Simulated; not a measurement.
# Ba2CaOsO6, LDA: a self-consistent calculation at fixed positions

Program: an electronic-structure code (development build), plane waves with its own PAW datasets. The cell is strained, with displaced atoms. It was generated, and needn't be a real material.

## Input

Lengths are in Å, energies in eV and positions fractional. Keys for the starting density, mixing and convergence are left out.

```yaml
crystal:
  lattice:
    - [-0.016766, 4.134724, 4.178911]
    - [4.173974, -0.032086, 4.194231]
    - [4.152082, 4.128151, -0.010193]
  atoms:
    - { symbol: Ba, position: [0.221832, 0.252931, 0.2671] }
    - { symbol: Ba, position: [0.753085, 0.729389, 0.758143] }
    - { symbol: Ca, position: [0.493812, 0.505635, 0.490141] }
    - { symbol: Os, position: [0.986545, 0.02115, 0.988991] }
    - { symbol: O, position: [0.766882, 0.230206, 0.214838] }
    - { symbol: O, position: [0.25383, 0.762309, 0.221872] }
    - { symbol: O, position: [0.225053, 0.796051, 0.720634] }
    - { symbol: O, position: [0.802379, 0.233082, 0.740553] }
    - { symbol: O, position: [0.244559, 0.237524, 0.76858] }
    - { symbol: O, position: [0.807539, 0.734908, 0.229684] }
kpoints:
  mp_grid: { grid: [4, 4, 4], shift: [0.5, 0.0, 0.5] }
magnetization:
  spin_polarized: false
scf:
  occupations: { method: fermi_dirac }
  lower_state_search: "off"
hamiltonian:
  pseudopotentials: { kind: paw }
  xc: lda
basis:
  ecutwfc: 420
```

## Result

- Free energy: -27789.9217 eV per cell, -2778.9922 eV per atom (its zero depends on the PAW datasets)
- Energy extrapolated to zero smearing: -27789.8043 eV per cell
- Valence electrons: 82
- k-points at the start of the run: 32
- Spin: not polarised

Electrons near each atom are the smooth valence density's integral over a sphere (radii in Å: Ba 1.40, Ca 1.40, Os 1.40, O 0.95). The spheres may overlap, only waves up to 11 Å⁻¹ are summed, and the values aren't ionic charges.

| Atom | Electrons |
|---|---|
| Ba 1 | 7.39 |
| Ba 2 | 7.36 |
| Ca 3 | 8.99 |
| Os 4 | 15.79 |
| O 5 | 5.73 |
| O 6 | 5.62 |
| O 7 | 5.63 |
| O 8 | 5.75 |
| O 9 | 5.64 |
| O 10 | 5.63 |

Long-wave Fourier components of the smooth valence density, as its integral over the cell times exp(-iG·r), in electrons:

| h k l | d, Å | Re | Im |
|---|---|---|---|
| 0 1 0 | 4.842 | 6.72 | -1.43 |
| 1 0 0 | 4.818 | 11.0 | 0.02 |
| 0 0 1 | 4.808 | 6.37 | 0.51 |
| 1 1 1 | 4.792 | 7.67 | -0.20 |
| 1 1 0 | 4.192 | 18.1 | -3.52 |
| 0 1 1 | 4.171 | 18.2 | 0.85 |
| 1 0 1 | 4.147 | 17.7 | 3.77 |
| 1 2 1 | 2.958 | 12.4 | -0.99 |
| 0 1 -1 | 2.957 | 11.5 | -3.68 |
| 1 0 -1 | 2.955 | 12.3 | 1.45 |
| 1 -1 0 | 2.955 | 12.2 | 1.02 |
| 2 1 1 | 2.939 | 12.7 | 7.78 |
| 1 1 2 | 2.928 | 12.5 | -2.92 |
| 1 2 0 | 2.531 | 3.55 | -1.47 |

This state isn't known to be the ground state.
